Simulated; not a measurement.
# W, r2SCAN50: a self-consistent calculation at fixed positions

Program: an electronic-structure code (development build), plane waves with its own PAW datasets. The system is an isolated atom, molecule or cluster in a periodic box.

## Input

Lengths are in Å, energies in eV and positions fractional. Keys for the starting density, mixing and convergence are left out.

```yaml
crystal:
  lattice:
    - [8.256374, 0.0, 0.0]
    - [0.0, 8.185759, 0.0]
    - [0.0, 0.0, 7.569331]
  atoms:
    - { symbol: W, position: [0.5, 0.5, 0.5], spin: 4.0 }
kpoints:
  mp_grid: { grid: [1, 1, 1], shift: [0, 0, 0] }
magnetization:
  spin_polarized: true
scf:
  occupations: { method: fermi_dirac }
hamiltonian:
  pseudopotentials: { kind: paw }
  xc: r2scan50
basis:
  ecutwfc: 500
```

## Result

- Free energy: -10382.3815 eV per cell, -10382.3815 eV per atom (its zero depends on the PAW datasets)
- Valence electrons: 14
- k-points at the start of the run: 1
- Spin: collinear
- Total spin moment of the cell: about 6.0 μB

Electrons near each atom are the smooth valence density's integral over a sphere (radii in Å: W 1.40). The spheres may overlap, only waves up to 11 Å⁻¹ are summed, and the values aren't ionic charges. The spin moments are the program's own, from other spheres that don't overlap.

| Atom | Electrons | Spin moment, μB |
|---|---|---|
| W 1 | 12.12 | 5.97 |

Long-wave Fourier components of the smooth valence density, as its integral over the cell times exp(-iG·r), in electrons:

| h k l | d, Å | Re | Im |
|---|---|---|---|
| 1 0 0 | 8.256 | -12.7 | 0.00 |
| 0 1 0 | 8.186 | -12.7 | 0.00 |
| 0 0 1 | 7.569 | -12.5 | 0.00 |
| 1 1 0 | 5.813 | 11.6 | 0.00 |
| 1 -1 0 | 5.813 | 11.6 | 0.00 |
| 1 0 1 | 5.579 | 11.4 | 0.00 |
| 1 0 -1 | 5.579 | 11.4 | 0.00 |
| 0 1 1 | 5.558 | 11.4 | 0.00 |
| 0 1 -1 | 5.558 | 11.4 | 0.00 |
| 1 1 1 | 4.610 | -10.5 | 0.00 |
| 1 1 -1 | 4.610 | -10.5 | 0.00 |
| 1 -1 1 | 4.610 | -10.5 | 0.00 |
| 1 -1 -1 | 4.610 | -10.5 | 0.00 |
| 2 0 0 | 4.128 | 9.81 | 0.00 |

This state isn't known to be the ground state.
